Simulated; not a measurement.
# WN, r2SCAN: a self-consistent calculation at fixed positions

Program: an electronic-structure code (development build), plane waves with its own PAW datasets. The cell is a known structure type with other elements put in, at an estimated volume. It was generated, and needn't be a real material.

## Input

Lengths are in Å, energies in eV and positions fractional. Keys for the starting density, mixing and convergence are left out.

```yaml
crystal:
  lattice:
    - [1.47452327, 2.5539449, 0.0]
    - [-1.47452327, 2.5539449, 0.0]
    - [0.0, 0.0, 2.87571191]
  atoms:
    - { symbol: W, position: [0.0, 0.0, 0.0] }
    - { symbol: "N", position: [0.66667, 0.66666, 0.5] }
kpoints:
  mp_grid: { grid: [7, 7, 6], shift: [0.0, 0.0, 0.0] }
magnetization:
  spin_polarized: false
scf:
  occupations: { method: fermi_dirac, width: 0.0566 }
  lower_state_search: "off"
hamiltonian:
  pseudopotentials: { kind: paw }
  xc: r2scan
basis:
  ecutwfc: 500
```

## Result

- Free energy: -10782.3101 eV per cell, -5391.1551 eV per atom (its zero depends on the PAW datasets)
- Energy extrapolated to zero smearing: -10782.3021 eV per cell
- Valence electrons: 19
- k-points at the start of the run: 32
- Spin: not polarised

Electrons near each atom are the smooth valence density's integral over a sphere (radii in Å: W 1.40, N 1.02). The spheres may overlap, only waves up to 11 Å⁻¹ are summed, and the values aren't ionic charges.

| Atom | Electrons |
|---|---|
| W 1 | 12.71 |
| N 2 | 5.02 |

Long-wave Fourier components of the smooth valence density, as its integral over the cell times exp(-iG·r), in electrons:

| h k l | d, Å | Re | Im |
|---|---|---|---|
| 0 0 1 | 2.876 | 3.82 | 0.00 |
| 1 1 0 | 2.554 | 4.46 | -2.47 |
| 0 1 0 | 2.554 | 4.46 | 2.47 |
| 1 0 0 | 2.554 | 4.46 | 2.47 |
| 1 1 1 | 1.910 | 4.49 | 1.67 |
| 1 1 -1 | 1.910 | 4.49 | 1.67 |
| 0 1 1 | 1.910 | 4.49 | -1.67 |
| 0 1 -1 | 1.910 | 4.49 | -1.67 |
| 1 0 1 | 1.910 | 4.49 | -1.67 |
| 1 0 -1 | 1.910 | 4.49 | -1.67 |
| 1 2 0 | 1.474 | 2.69 | 0.00 |
| 2 1 0 | 1.474 | 2.69 | 0.00 |
| 1 -1 0 | 1.474 | 2.69 | 0.00 |
| 0 0 2 | 1.438 | 2.61 | 0.00 |

This state isn't known to be the ground state.
